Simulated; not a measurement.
# Ag6Sb2, PBEsol with spin-orbit coupling: a self-consistent calculation at fixed positions

Program: an electronic-structure code (development build), plane waves with its own PAW datasets. The cell is strained, with displaced atoms. It was generated, and needn't be a real material.

## Input

Lengths are in Å, energies in eV and positions fractional. Keys for the starting density, mixing and convergence are left out.

```yaml
crystal:
  lattice:
    - [5.999665, 0.036453, -0.021149]
    - [0.029516, 4.83342, -0.010155]
    - [-0.018501, -0.010972, 5.222627]
  atoms:
    - { symbol: Ag, position: [0.258633, 0.005662, 0.836962] }
    - { symbol: Ag, position: [0.757686, 0.000243, 0.841913] }
    - { symbol: Ag, position: [0.755008, 0.493203, 0.171249] }
    - { symbol: Ag, position: [0.249778, 0.50763, 0.155993] }
    - { symbol: Sb, position: [0.991891, 0.017279, 0.321605] }
    - { symbol: Sb, position: [0.49875, 0.492432, 0.663887] }
    - { symbol: Ag, position: [0.998913, 0.497807, 0.674537] }
    - { symbol: Ag, position: [0.500563, 0.003877, 0.322787] }
kpoints:
  mp_grid: { grid: [3, 4, 4], shift: [0.5, 0.5, 0.0] }
magnetization:
  noncollinear: true
  spin_orbit: true
scf:
  occupations: { method: methfessel_paxton, width: 0.0453 }
hamiltonian:
  pseudopotentials: { kind: paw_fr }
  xc: pbesol
basis:
  ecutwfc: 420
```

## Result

- Free energy: -57968.0173 eV per cell, -7246.0022 eV per atom (its zero depends on the PAW datasets)
- Energy extrapolated to zero smearing: -57968.0173 eV per cell
- Valence electrons: 144
- k-points at the start of the run: 24
- Spin: spinor wavefunctions, with every site's spin moment under 0.01 μB

Electrons near each atom are the smooth valence density's integral over a sphere (radii in Å: Ag 1.40, Sb 1.40). The spheres may overlap, only waves up to 11 Å⁻¹ are summed, and the values aren't ionic charges.

| Atom | Electrons |
|---|---|
| Ag 1 | 18.06 |
| Ag 2 | 18.07 |
| Ag 3 | 18.08 |
| Ag 4 | 18.06 |
| Sb 5 | 13.11 |
| Sb 6 | 13.09 |
| Ag 7 | 18.05 |
| Ag 8 | 18.06 |

Long-wave Fourier components of the smooth valence density, as its integral over the cell times exp(-iG·r), in electrons:

| h k l | d, Å | Re | Im |
|---|---|---|---|
| 1 0 0 | 5.999 | 0.44 | 0.72 |
| 0 0 1 | 5.223 | 8.05 | -0.95 |
| 0 1 0 | 4.833 | -0.04 | -2.97 |
| 1 0 -1 | 3.953 | -0.64 | -8.19 |
| 1 0 1 | 3.925 | 2.33 | 6.00 |
| 1 1 0 | 3.786 | -7.86 | 0.11 |
| 1 -1 0 | 3.741 | -9.60 | 1.05 |
| 0 1 -1 | 3.554 | 1.76 | -4.28 |
| 0 1 1 | 3.540 | 1.29 | 5.82 |
| 1 1 -1 | 3.077 | 3.89 | 2.71 |
| 1 1 1 | 3.054 | 2.30 | -0.03 |
| 1 -1 -1 | 3.043 | 1.50 | -0.43 |
| 1 -1 1 | 3.040 | 3.25 | 2.48 |
| 2 0 0 | 3.000 | -7.40 | 4.47 |

This state isn't known to be the ground state.
